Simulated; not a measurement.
# HBr, r2SCAN: a self-consistent calculation at fixed positions

Program: an electronic-structure code (development build), plane waves with its own PAW datasets. The cell is a known structure type with other elements put in, then strained and with its atoms displaced. It was generated, and needn't be a real material.

## Input

Lengths are in Å, energies in eV and positions fractional. Keys for the starting density, mixing and convergence are left out.

```yaml
crystal:
  lattice:
    - [0.01542, 2.820748, 2.917027]
    - [2.888667, 0.12528, 2.807168]
    - [2.984359, 2.806581, 0.029588]
  atoms:
    - { symbol: H, position: [0.992709, 0.981042, 0.990896] }
    - { symbol: Br, position: [0.531313, 0.460167, 0.493399] }
kpoints:
  mp_grid: { grid: [5, 6, 6], shift: [0.5, 0.0, 0.5] }
magnetization:
  spin_polarized: false
scf:
  occupations: { method: fermi_dirac, width: 0.1472 }
  lower_state_search: "off"
hamiltonian:
  pseudopotentials: { kind: paw }
  xc: r2scan
basis:
  ecutwfc: 500
```

## Result

- Free energy: -2806.3702 eV per cell, -1403.1851 eV per atom (its zero depends on the PAW datasets)
- Energy extrapolated to zero smearing: -2806.3460 eV per cell
- Valence electrons: 8
- k-points at the start of the run: 90
- Spin: not polarised

Electrons near each atom are the smooth valence density's integral over a sphere (radii in Å: H 0.66, Br 1.40). The spheres may overlap, only waves up to 11 Å⁻¹ are summed, and the values aren't ionic charges.

| Atom | Electrons |
|---|---|
| H 1 | 0.32 |
| Br 2 | 5.80 |

Long-wave Fourier components of the smooth valence density, as its integral over the cell times exp(-iG·r), in electrons:

| h k l | d, Å | Re | Im |
|---|---|---|---|
| 1 1 1 | 3.347 | -2.86 | -0.19 |
| 1 0 0 | 3.320 | -2.75 | 0.70 |
| 0 0 1 | 3.293 | -2.78 | -0.10 |
| 0 1 0 | 3.151 | -2.48 | -0.71 |
| 0 1 1 | 2.926 | 2.94 | 0.82 |
| 1 1 0 | 2.844 | 2.89 | 0.21 |
| 1 0 1 | 2.747 | 2.70 | -0.30 |
| 1 0 -1 | 2.070 | 1.10 | -0.20 |
| 1 1 2 | 2.044 | 1.06 | 0.19 |
| 2 1 1 | 2.028 | 1.03 | 0.00 |
| 1 2 1 | 2.010 | 0.93 | 0.34 |
| 1 -1 0 | 1.964 | 0.83 | -0.29 |
| 0 1 -1 | 1.927 | 0.81 | 0.13 |
| 0 1 2 | 1.775 | -0.11 | -0.05 |

This state isn't known to be the ground state.
